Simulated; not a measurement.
# Li4Zn2Sn2Se8, a composed functional: a self-consistent calculation at fixed positions

Program: an electronic-structure code (development build), plane waves with its own PAW datasets. The cell is a slab in vacuum. It was generated, and needn't be a real material.

## Input

Lengths are in Å, energies in eV and positions fractional. Keys for the starting density, mixing and convergence are left out.

```yaml
crystal:
  lattice:
    - [7.926604, 0.0, 0.0]
    - [-0.01918, -9.63514, 0.0]
    - [0.0, 0.0, 14.986674]
  atoms:
    - { symbol: Li, position: [0.341977, 0.609879, 0.286081] }
    - { symbol: Li, position: [0.84762, 0.204908, 0.23197] }
    - { symbol: Li, position: [0.090744, 0.888654, 0.139592] }
    - { symbol: Li, position: [0.589905, 0.447839, 0.089011] }
    - { symbol: Zn, position: [0.598511, 0.885773, 0.124468] }
    - { symbol: Zn, position: [0.105208, 0.457127, 0.086266] }
    - { symbol: Sn, position: [0.349619, 0.214298, 0.239315] }
    - { symbol: Sn, position: [0.852859, 0.628212, 0.276388] }
    - { symbol: Se, position: [0.35644, 0.016074, 0.122794] }
    - { symbol: Se, position: [0.856615, 0.447308, 0.164146] }
    - { symbol: Se, position: [0.596023, 0.775754, 0.26941] }
    - { symbol: Se, position: [0.096131, 0.683325, 0.013874] }
    - { symbol: Se, position: [0.840561, 0.023171, 0.113407] }
    - { symbol: Se, position: [0.349081, 0.429073, 0.168333] }
    - { symbol: Se, position: [0.614979, 0.705449, 0.019126] }
    - { symbol: Se, position: [0.105051, 0.757402, 0.287248] }
kpoints:
  mp_grid: { grid: [3, 2, 1], shift: [0.0, 0.0, 0.0] }
magnetization:
  spin_polarized: false
scf:
  occupations: { method: gaussian, width: 0.2912 }
  lower_state_search: "off"
hamiltonian:
  pseudopotentials: { kind: paw }
  xc:
    exchange: { pbe: { weight: 1.0, kappa: 0.464, mu: 0.1068 } }
    correlation: pbe
basis:
  ecutwfc: 420
```

## Result

- Free energy: -62433.9823 eV per cell, -3902.1239 eV per atom (its zero depends on the PAW datasets)
- Energy extrapolated to zero smearing: -62433.7948 eV per cell
- Valence electrons: 192
- k-points at the start of the run: 4
- Spin: not polarised

Electrons near each atom are the smooth valence density's integral over a sphere (radii in Å: Li 1.40, Zn 1.40, Sn 1.40, Se 1.40). The spheres may overlap, only waves up to 11 Å⁻¹ are summed, and the values aren't ionic charges.

| Atom | Electrons |
|---|---|
| Li 1 | 2.77 |
| Li 2 | 2.52 |
| Li 3 | 2.86 |
| Li 4 | 2.86 |
| Zn 5 | 11.62 |
| Zn 6 | 11.38 |
| Sn 7 | 12.30 |
| Sn 8 | 12.41 |
| Se 9 | 15.03 |
| Se 10 | 15.20 |
| Se 11 | 15.00 |
| Se 12 | 14.73 |
| Se 13 | 14.98 |
| Se 14 | 15.30 |
| Se 15 | 14.77 |
| Se 16 | 15.07 |

Long-wave Fourier components of the smooth valence density, as the integral over the cell of the density times exp(-iG·r), in electrons:

| h k l | d, Å | Re | Im |
|---|---|---|---|
| 0 0 1 | 14.987 | 86.0 | -133 |
| 0 1 0 | 9.635 | -15.2 | 45.5 |
| 0 1 1 | 8.105 | 16.0 | 22.6 |
| 0 1 -1 | 8.105 | -25.0 | 6.39 |
| 1 0 0 | 7.927 | -0.04 | 0.54 |
| 0 0 2 | 7.493 | -34.0 | -74.5 |
| 1 0 1 | 7.007 | -0.88 | 4.10 |
| 1 0 -1 | 7.007 | -0.55 | -1.77 |
| 1 -1 0 | 6.127 | -2.28 | 0.16 |
| 1 1 0 | 6.115 | -40.8 | 9.02 |
| 0 1 2 | 5.915 | -14.2 | 1.96 |
| 0 1 -2 | 5.915 | 20.8 | 12.2 |
| 1 -1 1 | 5.672 | -11.2 | 13.0 |
| 1 -1 -1 | 5.672 | 0.29 | 16.3 |

This state isn't known to be the ground state.
